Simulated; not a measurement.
# Sb2Na2Ti2O, r2SCAN: a self-consistent calculation at fixed positions

Program: an electronic-structure code (development build), plane waves with its own PAW datasets. The cell is strained, with displaced atoms. It was generated, and needn't be a real material.

## Input

Lengths are in Å, energies in eV and positions fractional. Keys for the starting density, mixing and convergence are left out.

```yaml
crystal:
  lattice:
    - [-0.001462, 4.301036, -0.024645]
    - [4.26751, -0.001462, 0.022224]
    - [2.088717, 2.198922, -8.535575]
  atoms:
    - { symbol: Sb, position: [0.101231, 0.144894, 0.755491] }
    - { symbol: Sb, position: [0.885162, 0.907949, 0.246703] }
    - { symbol: Na, position: [0.327957, 0.270301, 0.364106] }
    - { symbol: Na, position: [0.635252, 0.664395, 0.639684] }
    - { symbol: Ti, position: [0.481172, 0.991662, 0.005144] }
    - { symbol: Ti, position: [0.0, 0.538958, 0.998421] }
    - { symbol: O, position: [0.508131, 0.506439, 0.994513] }
kpoints:
  mp_grid: { grid: [4, 4, 2], shift: [0.0, 0.0, 0.0] }
magnetization:
  spin_polarized: false
scf:
  occupations: { method: fermi_dirac }
  lower_state_search: "off"
hamiltonian:
  pseudopotentials: { kind: paw }
  xc: r2scan
basis:
  ecutwfc: 500
```

## Result

- Free energy: -21558.2761 eV per cell, -3079.7537 eV per atom (its zero depends on the PAW datasets)
- Energy extrapolated to zero smearing: -21558.2003 eV per cell
- Valence electrons: 78
- k-points at the start of the run: 20
- Spin: not polarised

Electrons near each atom are the smooth valence density's integral over a sphere (radii in Å: Sb 1.40, Na 1.40, Ti 1.40, O 0.95). The spheres may overlap, only waves up to 11 Å⁻¹ are summed, and the values aren't ionic charges.

| Atom | Electrons |
|---|---|
| Sb 1 | 13.21 |
| Sb 2 | 13.23 |
| Na 3 | 8.26 |
| Na 4 | 8.24 |
| Ti 5 | 10.79 |
| Ti 6 | 10.76 |
| O 7 | 5.69 |

Long-wave Fourier components of the smooth valence density, as its integral over the cell times exp(-iG·r), in electrons:

| h k l | d, Å | Re | Im |
|---|---|---|---|
| 0 0 1 | 8.534 | 17.8 | 0.08 |
| 0 0 2 | 4.267 | -1.87 | 0.32 |
| 1 0 1 | 4.182 | 5.65 | -0.49 |
| 1 0 0 | 4.159 | 3.95 | -1.04 |
| 0 1 0 | 4.150 | 6.63 | -0.83 |
| 0 1 1 | 4.130 | 3.06 | -1.82 |
| 1 0 2 | 3.450 | -6.94 | 0.37 |
| 0 1 -1 | 3.431 | -4.67 | 7.98 |
| 1 0 -1 | 3.412 | -2.83 | 0.30 |
| 0 1 2 | 3.397 | -4.53 | 6.50 |
| 1 -1 0 | 3.030 | 20.5 | 0.25 |
| 1 1 1 | 3.028 | 20.6 | 2.15 |
| 1 -1 1 | 2.869 | -20.8 | -0.95 |
| 1 1 2 | 2.855 | -19.6 | -1.74 |

This state isn't known to be the ground state.
